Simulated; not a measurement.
# Se4I4As3, PBE: a self-consistent calculation at fixed positions

Program: an electronic-structure code (development build), plane waves with its own PAW datasets. The cell is a crystal's, with a point defect. It was generated, and needn't be a real material.

## Input

Lengths are in Å, energies in eV and positions fractional. Keys for the starting density, mixing and convergence are left out.

```yaml
crystal:
  lattice:
    - [8.727735, -0.013422, -0.064875]
    - [-0.006361, 4.204295, -0.048453]
    - [-0.723016, -0.111805, 9.98154]
  atoms:
    - { symbol: Se, position: [0.076342, 0.04463, 0.202428] }
    - { symbol: Se, position: [0.39266, 0.564038, 0.318551] }
    - { symbol: Se, position: [0.879624, 0.986634, 0.846744] }
    - { symbol: Se, position: [0.59031, 0.46721, 0.668788] }
    - { symbol: I, position: [0.280822, 0.481901, 0.93642] }
    - { symbol: I, position: [0.230275, 0.004884, 0.609991] }
    - { symbol: I, position: [0.719152, 0.564383, 0.080532] }
    - { symbol: I, position: [0.768082, 0.00771, 0.418311] }
    - { symbol: As, position: [0.355576, 0.165769, 0.137873] }
    - { symbol: As, position: [0.141381, 0.648928, 0.344212] }
    - { symbol: As, position: [0.638554, 0.904397, 0.854874] }
kpoints:
  mp_grid: { grid: [2, 4, 2], shift: [0.0, 0.5, 0.5] }
magnetization:
  spin_polarized: false
scf:
  occupations: { method: methfessel_paxton, width: 0.0398 }
  lower_state_search: "off"
hamiltonian:
  pseudopotentials: { kind: paw }
  xc: pbe
total_charge: 2
basis:
  ecutwfc: 420
```

## Result

- Free energy: -66504.9376 eV per cell, -6045.9034 eV per atom (its zero depends on the PAW datasets)
- Energy extrapolated to zero smearing: -66504.9372 eV per cell
- Valence electrons: 175
- k-points at the start of the run: 8
- Spin: not polarised

Electrons near each atom are the smooth valence density's integral over a sphere (radii in Å: Se 1.40, I 1.40, As 1.40). The spheres may overlap, only waves up to 11 Å⁻¹ are summed, and the values aren't ionic charges.

| Atom | Electrons |
|---|---|
| Se 1 | 14.91 |
| Se 2 | 15.00 |
| Se 3 | 14.85 |
| Se 4 | 14.50 |
| I 5 | 15.00 |
| I 6 | 14.82 |
| I 7 | 14.90 |
| I 8 | 14.80 |
| As 9 | 13.83 |
| As 10 | 14.00 |
| As 11 | 13.99 |

Long-wave Fourier components of the smooth valence density, as its integral over the cell times exp(-iG·r), in electrons:

| h k l | d, Å | Re | Im |
|---|---|---|---|
| 0 0 1 | 9.974 | 11.8 | -13.2 |
| 1 0 0 | 8.700 | -11.3 | -9.14 |
| 1 0 -1 | 6.832 | 22.0 | 17.8 |
| 1 0 1 | 6.312 | -27.7 | -4.13 |
| 0 0 2 | 4.987 | -15.2 | 11.7 |
| 1 0 -2 | 4.484 | 10.9 | -2.38 |
| 2 0 0 | 4.350 | -39.7 | -8.84 |
| 0 1 0 | 4.204 | 10.5 | 8.48 |
| 1 0 2 | 4.185 | -14.9 | 18.8 |
| 2 0 -1 | 4.109 | -12.2 | 13.7 |
| 0 1 -1 | 3.906 | -6.52 | -14.7 |
| 2 0 1 | 3.876 | 4.47 | 8.89 |
| 0 1 1 | 3.842 | -5.70 | 4.60 |
| 1 -1 0 | 3.792 | 40.8 | 9.40 |

This state isn't known to be the ground state.
